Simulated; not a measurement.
# N4C2Cl4Sr4, PBE: a self-consistent calculation at fixed positions

Program: an electronic-structure code (development build), plane waves with its own PAW datasets. The cell is strained, with displaced atoms. It was generated, and needn't be a real material.

## Input

Lengths are in Å, energies in eV and positions fractional. Keys for the starting density, mixing and convergence are left out.

```yaml
crystal:
  lattice:
    - [4.891111, 6.557761, -0.043863]
    - [4.846559, -2.152303, 0.102473]
    - [0.922265, 4.483836, -6.916734]
  atoms:
    - { symbol: "N", position: [0.280346, 0.95713, 0.561615] }
    - { symbol: "N", position: [0.7904, 0.445654, 0.546721] }
    - { symbol: "N", position: [0.216794, 0.542185, 0.4528] }
    - { symbol: "N", position: [0.721427, 0.043431, 0.442551] }
    - { symbol: C, position: [0.243457, 0.750314, 0.503126] }
    - { symbol: C, position: [0.748232, 0.251588, 0.503262] }
    - { symbol: Cl, position: [0.261579, 0.474327, 0.845509] }
    - { symbol: Cl, position: [0.753267, 0.99204, 0.854298] }
    - { symbol: Cl, position: [0.244827, 0.017949, 0.147333] }
    - { symbol: Cl, position: [0.742886, 0.521979, 0.144167] }
    - { symbol: Sr, position: [0.018041, 0.621874, 0.274459] }
    - { symbol: Sr, position: [0.52527, 0.11765, 0.270108] }
    - { symbol: Sr, position: [0.477463, 0.893295, 0.728694] }
    - { symbol: Sr, position: [0.971507, 0.390374, 0.735599] }
kpoints:
  mp_grid: { grid: [3, 4, 3], shift: [0.5, 0.5, 0.0] }
magnetization:
  spin_polarized: false
scf:
  occupations: { method: fermi_dirac }
  lower_state_search: "off"
hamiltonian:
  pseudopotentials: { kind: paw }
  xc: pbe
basis:
  ecutwfc: 420
```

## Result

- Free energy: -20554.4812 eV per cell, -1468.1772 eV per atom (its zero depends on the PAW datasets)
- Energy extrapolated to zero smearing: -20554.4812 eV per cell
- Valence electrons: 96
- k-points at the start of the run: 18
- Spin: not polarised

Electrons near each atom are the smooth valence density's integral over a sphere (radii in Å: N 1.02, C 1.06, Cl 1.28, Sr 1.40). The spheres may overlap, only waves up to 11 Å⁻¹ are summed, and the values aren't ionic charges.

| Atom | Electrons |
|---|---|
| N 1 | 5.20 |
| N 2 | 5.36 |
| N 3 | 5.33 |
| N 4 | 5.29 |
| C 5 | 5.02 |
| C 6 | 5.17 |
| Cl 7 | 6.26 |
| Cl 8 | 6.27 |
| Cl 9 | 6.26 |
| Cl 10 | 6.27 |
| Sr 11 | 8.04 |
| Sr 12 | 8.04 |
| Sr 13 | 8.04 |
| Sr 14 | 8.05 |

Long-wave Fourier components of the smooth valence density, as the integral over the cell of the density times exp(-iG·r), in electrons:

| h k l | d, Å | Re | Im |
|---|---|---|---|
| 1 0 1 | 7.131 | 0.26 | 0.15 |
| 0 0 1 | 6.852 | -14.2 | 0.51 |
| 1 0 0 | 6.651 | 0.13 | 0.61 |
| 0 1 0 | 4.949 | 0.40 | -0.79 |
| 1 1 0 | 4.825 | -12.3 | 0.56 |
| 0 1 -1 | 4.716 | -0.52 | -0.06 |
| 1 1 1 | 4.181 | 3.13 | -0.83 |
| 1 0 2 | 4.106 | -0.65 | 0.97 |
| 2 0 1 | 3.977 | -5.18 | -0.41 |
| 1 -1 1 | 3.959 | -6.07 | -1.05 |
| 1 0 -1 | 3.831 | -1.31 | 0.42 |
| 1 1 -1 | 3.744 | -13.3 | -0.49 |
| 2 0 2 | 3.566 | -27.9 | 0.37 |
| 0 1 1 | 3.551 | 0.78 | -0.26 |

This state isn't known to be the ground state.
